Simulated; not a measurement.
# Cu6LaB4, r2SCAN: a self-consistent calculation at fixed positions

Program: an electronic-structure code (development build), plane waves with its own PAW datasets. The system is an isolated atom, molecule or cluster in a periodic box.

## Input

Lengths are in Å, energies in eV and positions fractional. Keys for the starting density, mixing and convergence are left out.

```yaml
crystal:
  lattice:
    - [12.018627, 0.0, 0.0]
    - [0.0, 12.018627, 0.0]
    - [0.0, 0.0, 12.018627]
  atoms:
    - { symbol: Cu, position: [0.319765671, 0.53330751, 0.346208024], spin: 5.0 }
    - { symbol: Cu, position: [0.627143952, 0.372856048, 0.346208024], spin: 5.0 }
    - { symbol: La, position: [0.5, 0.5, 0.5] }
    - { symbol: B, position: [0.39322908, 0.299392639, 0.346208024] }
    - { symbol: Cu, position: [0.319765671, 0.53330751, 0.653791976], spin: 5.0 }
    - { symbol: Cu, position: [0.627143952, 0.372856048, 0.653791976], spin: 5.0 }
    - { symbol: B, position: [0.39322908, 0.299392639, 0.653791976] }
    - { symbol: Cu, position: [0.46669249, 0.680234329, 0.346208024], spin: 5.0 }
    - { symbol: Cu, position: [0.46669249, 0.680234329, 0.653791976], spin: 5.0 }
    - { symbol: B, position: [0.700607361, 0.60677092, 0.346208024] }
    - { symbol: B, position: [0.700607361, 0.60677092, 0.653791976] }
kpoints:
  mp_grid: { grid: [1, 1, 1], shift: [0.0, 0.0, 0.0] }
magnetization:
  spin_polarized: true
scf:
  occupations: { method: fermi_dirac }
  lower_state_search: "off"
hamiltonian:
  pseudopotentials: { kind: paw }
  xc: r2scan
basis:
  ecutwfc: 500
```

## Result

- Free energy: -46645.9211 eV per cell, -4240.5383 eV per atom (its zero depends on the PAW datasets)
- Valence electrons: 137
- Spin: collinear
- Total spin moment of the cell: about -3.0 μB

Electrons near each atom are the smooth valence density's integral over a sphere (radii in Å: Cu 1.40, La 1.40, B 1.15). The spheres may overlap, only waves up to 11 Å⁻¹ are summed, and the values aren't ionic charges. The spin moments are the program's own, from other spheres that don't overlap.

| Atom | Electrons | Spin moment, μB |
|---|---|---|
| Cu 1 | 18.13 | -0.02 |
| Cu 2 | 18.07 | 0.02 |
| La 3 | 8.16 | -0.11 |
| B 4 | 1.90 | -0.44 |
| Cu 5 | 18.13 | -0.02 |
| Cu 6 | 18.07 | 0.02 |
| B 7 | 1.90 | -0.44 |
| Cu 8 | 18.13 | -0.02 |
| Cu 9 | 18.13 | -0.02 |
| B 10 | 1.90 | -0.44 |
| B 11 | 1.90 | -0.44 |

Long-wave Fourier components of the smooth valence density, as its integral over the cell times exp(-iG·r), in electrons:

| h k l | d, Å | Re | Im |
|---|---|---|---|
| 0 0 1 | 12.019 | -80.2 | 0.00 |
| 0 1 0 | 12.019 | -94.6 | 12.9 |
| 1 0 0 | 12.019 | -94.6 | -12.9 |
| 0 1 1 | 8.498 | 56.4 | -7.23 |
| 0 1 -1 | 8.498 | 56.4 | -7.23 |
| 1 0 1 | 8.498 | 56.4 | 7.23 |
| 1 0 -1 | 8.498 | 56.4 | 7.23 |
| 1 1 0 | 8.498 | 86.3 | 0.00 |
| 1 -1 0 | 8.498 | 34.2 | 28.6 |
| 1 1 1 | 6.939 | -51.8 | 0.00 |
| 1 1 -1 | 6.939 | -51.8 | 0.00 |
| 1 -1 1 | 6.939 | -22.3 | -16.2 |
| 1 -1 -1 | 6.939 | -22.3 | -16.2 |
| 0 0 2 | 6.009 | -32.3 | 0.00 |

This state isn't known to be the ground state.
